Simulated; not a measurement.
# Sn6Ge2, a composed functional: a self-consistent calculation at fixed positions

Program: an electronic-structure code (development build), plane waves with its own PAW datasets. The cell is a known structure type with other elements put in, at an estimated volume, with no exact symmetry. It was generated, and needn't be a real material.

## Input

Lengths are in Å, energies in eV and positions fractional. Keys for the starting density, mixing and convergence are left out.

```yaml
crystal:
  lattice:
    - [5.51242405, -0.01310699, 0.0152477]
    - [-0.01310699, 5.52737418, -0.0113783]
    - [0.0152477, -0.0113783, 5.52120583]
  atoms:
    - { symbol: Sn, position: [0.257243, 0.007375, 0.500955] }
    - { symbol: Sn, position: [0.506661, 0.726776, 0.983646] }
    - { symbol: Sn, position: [0.736008, 4.7e-05, 0.515047] }
    - { symbol: Sn, position: [0.509174, 0.248527, 0.0118] }
    - { symbol: Sn, position: [0.007082, 0.492446, 0.743734] }
    - { symbol: Sn, position: [0.007462, 0.495852, 0.232777] }
    - { symbol: Ge, position: [0.988984, 0.976595, 0.004492] }
    - { symbol: Ge, position: [0.510258, 0.496113, 0.505441] }
kpoints:
  mp_grid: { grid: [3, 3, 3], shift: [0.0, 0.5, 0.5] }
magnetization:
  spin_polarized: false
scf:
  occupations: { method: gaussian, width: 0.0928 }
  lower_state_search: "off"
hamiltonian:
  pseudopotentials: { kind: paw }
  xc: { exchange: rpw86, correlation: vwn5 }
basis:
  ecutwfc: 420
```

## Result

- Free energy: -45502.1119 eV per cell, -5687.7640 eV per atom (its zero depends on the PAW datasets)
- Energy extrapolated to zero smearing: -45502.1001 eV per cell
- Valence electrons: 112
- k-points at the start of the run: 14
- Spin: not polarised

Electrons near each atom are the smooth valence density's integral over a sphere (radii in Å: Sn 1.40, Ge 1.40). The spheres may overlap, only waves up to 11 Å⁻¹ are summed, and the values aren't ionic charges.

| Atom | Electrons |
|---|---|
| Sn 1 | 12.41 |
| Sn 2 | 12.43 |
| Sn 3 | 12.41 |
| Sn 4 | 12.43 |
| Sn 5 | 12.43 |
| Sn 6 | 12.42 |
| Ge 7 | 12.88 |
| Ge 8 | 12.91 |

Long-wave Fourier components of the smooth valence density, as its integral over the cell times exp(-iG·r), in electrons:

| h k l | d, Å | Re | Im |
|---|---|---|---|
| 0 1 0 | 5.527 | -1.72 | -0.01 |
| 0 0 1 | 5.521 | 0.78 | 1.62 |
| 1 0 0 | 5.512 | -1.55 | 1.71 |
| 0 1 -1 | 3.914 | 1.67 | 2.11 |
| 1 -1 0 | 3.912 | 2.55 | -0.40 |
| 1 0 1 | 3.912 | 3.38 | 0.07 |
| 0 1 1 | 3.898 | -1.25 | 2.31 |
| 1 1 0 | 3.894 | 1.73 | 2.14 |
| 1 0 -1 | 3.890 | 5.17 | 2.06 |
| 1 -1 1 | 3.203 | -1.23 | 0.24 |
| 1 1 1 | 3.184 | 3.05 | 2.67 |
| 1 -1 -1 | 3.182 | 3.59 | -0.10 |
| 1 1 -1 | 3.181 | 0.99 | 2.65 |
| 0 2 0 | 2.764 | 33.6 | 1.23 |

This state isn't known to be the ground state.
